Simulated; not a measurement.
# BCo2, ωPBEh: a self-consistent calculation at fixed positions

Program: an electronic-structure code (development build), plane waves with its own PAW datasets. The cell is a known structure type with other elements put in, then strained and with its atoms displaced. It was generated, and needn't be a real material.

## Input

Lengths are in Å, energies in eV and positions fractional. Keys for the starting density, mixing and convergence are left out.

```yaml
crystal:
  lattice:
    - [1.427408, 2.510007, 0.031538]
    - [-1.409086, 2.499429, 0.064786]
    - [-0.061031, -1.577943, 4.566137]
  atoms:
    - { symbol: B, position: [0.991716, 0.917621, 0.0015], spin: 0.0 }
    - { symbol: Co, position: [0.310118, 0.23559, 0.772963], spin: 3.0 }
    - { symbol: Co, position: [0.771695, 0.657467, 0.207786], spin: 3.0 }
kpoints:
  mp_grid: { grid: [7, 7, 4], shift: [0, 0, 0] }
magnetization:
  spin_polarized: true
scf:
  occupations: { method: fermi_dirac, width: 0.0505 }
hamiltonian:
  pseudopotentials: { kind: paw }
  xc: wpbeh
basis:
  ecutwfc: 420
```

## Result

- Free energy: -10404.1672 eV per cell, -3468.0557 eV per atom (its zero depends on the PAW datasets)
- Energy extrapolated to zero smearing: -10404.1654 eV per cell
- Valence electrons: 37
- k-points at the start of the run: 99
- Spin: collinear
- Total spin moment of the cell: about 2.6 μB

Electrons near each atom are the smooth valence density's integral over a sphere (radii in Å: B 1.15, Co 1.39). The spheres may overlap, only waves up to 11 Å⁻¹ are summed, and the values aren't ionic charges. The spin moments are the program's own, from other spheres that don't overlap.

| Atom | Electrons | Spin moment, μB |
|---|---|---|
| B 1 | 3.77 | -0.13 |
| Co 2 | 17.08 | 1.46 |
| Co 3 | 17.18 | 1.31 |

Long-wave Fourier components of the smooth valence density, as the integral over the cell of the density times exp(-iG·r), in electrons:

| h k l | d, Å | Re | Im |
|---|---|---|---|
| 0 0 1 | 4.595 | 8.17 | 0.34 |
| 1 1 -1 | 2.446 | 4.34 | 0.62 |
| 0 1 0 | 2.438 | -4.33 | -1.31 |
| 1 0 0 | 2.437 | -1.68 | 0.78 |
| 1 1 0 | 2.383 | -19.6 | -1.07 |
| 1 0 -1 | 2.331 | -19.6 | 6.80 |
| 0 0 2 | 2.297 | -18.5 | -2.34 |
| 0 1 -1 | 2.287 | -19.8 | -5.37 |
| 0 1 1 | 2.041 | 16.6 | 7.02 |
| 1 0 1 | 2.010 | 18.3 | -3.50 |
| 1 1 -2 | 1.988 | 19.4 | -0.47 |
| 1 1 1 | 1.891 | -9.53 | -1.11 |
| 1 0 -2 | 1.843 | -4.47 | 1.99 |
| 0 1 -2 | 1.800 | -2.65 | -0.43 |

This state isn't known to be the ground state.
